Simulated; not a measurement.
# GaPSb2In2, r2SCAN: a self-consistent calculation at fixed positions

Program: an electronic-structure code (development build), plane waves with its own PAW datasets. The cell is a stack of two films. It was generated, and needn't be a real material.

## Input

Lengths are in Å, energies in eV and positions fractional. Keys for the starting density, mixing and convergence are left out.

```yaml
crystal:
  lattice:
    - [4.338766, -0.002068, -0.031066]
    - [2.167592, 3.695822, 0.035783]
    - [-0.089638, 0.170974, 12.04229]
  atoms:
    - { symbol: Ga, position: [0.090305, 0.9299, 0.176746] }
    - { symbol: P, position: [0.042867, 0.973208, 0.031263] }
    - { symbol: Sb, position: [0.990147, 0.661698, 0.459224] }
    - { symbol: Sb, position: [0.309071, 0.000339, 0.807013] }
    - { symbol: In, position: [0.652134, 0.336398, 0.371703] }
    - { symbol: In, position: [0.977535, 0.677123, 0.731848] }
kpoints:
  mp_grid: { grid: [5, 5, 2], shift: [0.0, 0.0, 0.5] }
magnetization:
  spin_polarized: false
scf:
  occupations: { method: fermi_dirac }
  lower_state_search: "off"
hamiltonian:
  pseudopotentials: { kind: paw }
  xc: r2scan
basis:
  ecutwfc: 500
```

## Result

- Free energy: -28765.8786 eV per cell, -4794.3131 eV per atom (its zero depends on the PAW datasets)
- Energy extrapolated to zero smearing: -28765.8378 eV per cell
- Valence electrons: 74
- k-points at the start of the run: 25
- Spin: not polarised

Electrons near each atom are the smooth valence density's integral over a sphere (radii in Å: Ga 1.40, P 1.39, Sb 1.40, In 1.40). The spheres may overlap, only waves up to 11 Å⁻¹ are summed, and the values aren't ionic charges.

| Atom | Electrons |
|---|---|
| Ga 1 | 12.52 |
| P 2 | 5.05 |
| Sb 3 | 13.21 |
| Sb 4 | 13.24 |
| In 5 | 11.55 |
| In 6 | 11.61 |

Long-wave Fourier components of the smooth valence density, as its integral over the cell times exp(-iG·r), in electrons:

| h k l | d, Å | Re | Im |
|---|---|---|---|
| 0 0 1 | 12.038 | -8.63 | 0.97 |
| 0 0 2 | 6.019 | -13.0 | 12.4 |
| 0 0 3 | 4.013 | -15.0 | -27.6 |
| 1 0 0 | 3.743 | 21.4 | -6.59 |
| 1 1 0 | 3.740 | 6.57 | 5.27 |
| 0 1 0 | 3.696 | 7.94 | 13.8 |
| 1 0 -1 | 3.601 | -10.7 | -10.1 |
| 1 1 1 | 3.574 | 8.74 | -35.6 |
| 1 1 -1 | 3.570 | 2.50 | 8.98 |
| 0 1 1 | 3.561 | 11.5 | -0.07 |
| 1 0 1 | 3.547 | 5.36 | -13.7 |
| 0 1 -1 | 3.506 | 25.1 | -3.55 |
| 1 0 -2 | 3.217 | 5.27 | 19.4 |
| 0 1 2 | 3.190 | -3.27 | -8.95 |

This state isn't known to be the ground state.
